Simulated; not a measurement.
# OFH, a composed functional: a self-consistent calculation at fixed positions

Program: an electronic-structure code (development build), plane waves with its own PAW datasets. The system is an isolated atom, molecule or cluster in a periodic box.

## Input

Lengths are in Å, energies in eV and positions fractional. Keys for the starting density, mixing and convergence are left out.

```yaml
crystal:
  lattice:
    - [9.283087, 0.0, 0.0]
    - [0.0, 9.334356, 0.0]
    - [0.0, 0.0, 9.945893]
  atoms:
    - { symbol: O, position: [0.518128703, 0.460403689, 0.443947178] }
    - { symbol: F, position: [0.537053582, 0.461395989, 0.567904858] }
    - { symbol: H, position: [0.462946418, 0.539596311, 0.432095142] }
kpoints:
  mp_grid: { grid: [1, 1, 1], shift: [0.0, 0.0, 0.0] }
magnetization:
  spin_polarized: false
scf:
  occupations: { method: gaussian, width: 0.0194 }
  lower_state_search: "off"
hamiltonian:
  pseudopotentials: { kind: paw }
  xc: { exchange: rpw86, correlation: pbe }
basis:
  ecutwfc: 420
```

## Result

- Free energy: -1399.0067 eV per cell, -466.3356 eV per atom (its zero depends on the PAW datasets)
- Energy extrapolated to zero smearing: -1399.0067 eV per cell
- Valence electrons: 14
- k-points at the start of the run: 1
- Spin: not polarised

Electrons near each atom are the smooth valence density's integral over a sphere (radii in Å: O 0.95, F 0.96, H 0.66). The spheres may overlap, only waves up to 11 Å⁻¹ are summed, and the values aren't ionic charges.

| Atom | Electrons |
|---|---|
| O 1 | 6.26 |
| F 2 | 7.04 |
| H 3 | 1.24 |

Long-wave Fourier components of the smooth valence density, as its integral over the cell times exp(-iG·r), in electrons:

| h k l | d, Å | Re | Im |
|---|---|---|---|
| 0 0 1 | 9.946 | -12.5 | 0.47 |
| 0 1 0 | 9.334 | -13.1 | -2.98 |
| 1 0 0 | 9.283 | -13.3 | 2.12 |
| 0 1 1 | 6.806 | 11.9 | 2.20 |
| 0 1 -1 | 6.806 | 11.5 | 3.13 |
| 1 0 1 | 6.786 | 11.4 | -2.31 |
| 1 0 -1 | 6.786 | 12.3 | -1.46 |
| 1 1 0 | 6.582 | 12.9 | 0.83 |
| 1 -1 0 | 6.582 | 11.9 | -4.82 |
| 1 1 1 | 5.489 | -11.3 | -0.25 |
| 1 1 -1 | 5.489 | -11.8 | -1.26 |
| 1 -1 1 | 5.489 | -10.0 | 4.63 |
| 1 -1 -1 | 5.489 | -11.2 | 3.97 |
| 0 0 2 | 4.973 | 8.63 | -0.75 |

This state isn't known to be the ground state.
